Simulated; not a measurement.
# Ba2FeMoO6, PBE: a self-consistent calculation at fixed positions

Program: an electronic-structure code (development build), plane waves with its own PAW datasets. The cell is strained, with displaced atoms. It was generated, and needn't be a real material.

## Input

Lengths are in Å, energies in eV and positions fractional. Keys for the starting density, mixing and convergence are left out.

```yaml
crystal:
  lattice:
    - [0.017563, 4.039797, 4.126812]
    - [4.099971, -0.082645, 4.22702]
    - [4.050088, 4.090121, -0.032761]
  atoms:
    - { symbol: Ba, position: [0.257021, 0.231405, 0.26848] }
    - { symbol: Ba, position: [0.766577, 0.72668, 0.753334] }
    - { symbol: Fe, position: [0.519139, 0.470715, 0.476791] }
    - { symbol: Mo, position: [0.995403, 0.004534, 0.998731] }
    - { symbol: O, position: [0.763624, 0.245622, 0.229046] }
    - { symbol: O, position: [0.221773, 0.781145, 0.227058] }
    - { symbol: O, position: [0.226956, 0.744367, 0.7724] }
    - { symbol: O, position: [0.750872, 0.267999, 0.744543] }
    - { symbol: O, position: [0.239835, 0.256546, 0.73417] }
    - { symbol: O, position: [0.726248, 0.774445, 0.233666] }
kpoints:
  mp_grid: { grid: [4, 4, 4], shift: [0.5, 0.5, 0.5] }
magnetization:
  spin_polarized: false
scf:
  occupations: { method: fermi_dirac }
  lower_state_search: "off"
hamiltonian:
  pseudopotentials: { kind: paw }
  xc: pbe
basis:
  ecutwfc: 420
```

## Result

- Free energy: -24746.3842 eV per cell, -2474.6384 eV per atom (its zero depends on the PAW datasets)
- Energy extrapolated to zero smearing: -24746.3412 eV per cell
- Valence electrons: 86
- k-points at the start of the run: 32
- Spin: not polarised

Electrons near each atom are the smooth valence density's integral over a sphere (radii in Å: Ba 1.40, Fe 1.40, Mo 1.40, O 0.95). The spheres may overlap, only waves up to 11 Å⁻¹ are summed, and the values aren't ionic charges.

| Atom | Electrons |
|---|---|
| Ba 1 | 7.39 |
| Ba 2 | 7.39 |
| Fe 3 | 15.65 |
| Mo 4 | 13.26 |
| O 5 | 5.72 |
| O 6 | 5.69 |
| O 7 | 5.62 |
| O 8 | 5.63 |
| O 9 | 5.63 |
| O 10 | 5.61 |

Long-wave Fourier components of the smooth valence density, as its integral over the cell times exp(-iG·r), in electrons:

| h k l | d, Å | Re | Im |
|---|---|---|---|
| 0 1 0 | 4.847 | -2.06 | -2.95 |
| 0 0 1 | 4.769 | -1.50 | -1.73 |
| 1 1 1 | 4.721 | -1.01 | -2.60 |
| 1 0 0 | 4.695 | -0.94 | 1.98 |
| 1 1 0 | 4.191 | 22.1 | 0.03 |
| 1 0 1 | 4.105 | 22.4 | 2.84 |
| 0 1 1 | 4.066 | 21.7 | 2.43 |
| 0 1 -1 | 2.981 | 16.8 | 5.80 |
| 1 2 1 | 2.942 | 15.3 | 2.90 |
| 1 -1 0 | 2.900 | 15.5 | -4.57 |
| 1 0 -1 | 2.895 | 15.8 | -3.20 |
| 2 1 1 | 2.887 | 16.1 | -1.36 |
| 1 1 2 | 2.878 | 15.2 | 3.92 |
| 1 2 0 | 2.551 | -5.27 | -2.74 |

This state isn't known to be the ground state.
